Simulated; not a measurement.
# Mg3Sb2, PBE: a self-consistent calculation at fixed positions

Program: an electronic-structure code (development build), plane waves with its own PAW datasets. The cell matches entry 1539534 of the Crystallography Open Database, at 1.005 times its volume per atom.

## Input

Lengths are in Å, energies in eV and positions fractional. Keys for the starting density, mixing and convergence are left out.

```yaml
crystal:
  lattice:
    - [2.29042, 3.96712, 0.0]
    - [-2.29042, 3.96712, 0.0]
    - [0.0, 0.0, 7.241394]
  atoms:
    - { symbol: Mg, position: [0.0, 0.0, 0.0] }
    - { symbol: Sb, position: [0.3333, 0.3334, 0.235] }
    - { symbol: Sb, position: [0.6667, 0.6666, 0.765] }
    - { symbol: Mg, position: [0.3333, 0.3334, 0.63] }
    - { symbol: Mg, position: [0.6667, 0.6666, 0.37] }
kpoints:
  mp_grid: { grid: [5, 5, 3], shift: [0.0, 0.0, 0.0] }
magnetization:
  spin_polarized: false
scf:
  occupations: { method: fermi_dirac }
  lower_state_search: "off"
hamiltonian:
  pseudopotentials: { kind: paw }
  xc: pbe
basis:
  ecutwfc: 420
```

## Result

- Free energy: -18742.1911 eV per cell, -3748.4382 eV per atom (its zero depends on the PAW datasets)
- Energy extrapolated to zero smearing: -18742.1850 eV per cell
- Valence electrons: 60
- k-points at the start of the run: 24
- Spin: not polarised

Electrons near each atom are the smooth valence density's integral over a sphere (radii in Å: Mg 1.40, Sb 1.40). The spheres may overlap, only waves up to 11 Å⁻¹ are summed, and the values aren't ionic charges.

| Atom | Electrons |
|---|---|
| Mg 1 | 8.67 |
| Sb 2 | 13.27 |
| Sb 3 | 13.27 |
| Mg 4 | 8.95 |
| Mg 5 | 8.95 |

Long-wave Fourier components of the smooth valence density, as its integral over the cell times exp(-iG·r), in electrons:

| h k l | d, Å | Re | Im |
|---|---|---|---|
| 0 0 1 | 7.241 | -0.88 | 0.00 |
| 0 1 0 | 3.967 | -11.0 | 0.00 |
| 1 1 0 | 3.967 | -11.0 | 0.00 |
| 1 0 0 | 3.967 | -11.0 | 0.00 |
| 0 0 2 | 3.621 | -13.6 | 0.00 |
| 0 1 1 | 3.479 | 3.87 | 0.00 |
| 0 1 -1 | 3.479 | 19.5 | 0.00 |
| 1 1 1 | 3.479 | 19.5 | 0.00 |
| 1 1 -1 | 3.479 | 3.86 | 0.00 |
| 1 0 1 | 3.479 | 3.86 | 0.00 |
| 1 0 -1 | 3.479 | 19.5 | 0.00 |
| 0 1 2 | 2.674 | 0.78 | 0.00 |
| 0 1 -2 | 2.674 | 29.1 | 0.00 |
| 1 1 2 | 2.674 | 29.1 | 0.00 |

This state isn't known to be the ground state.
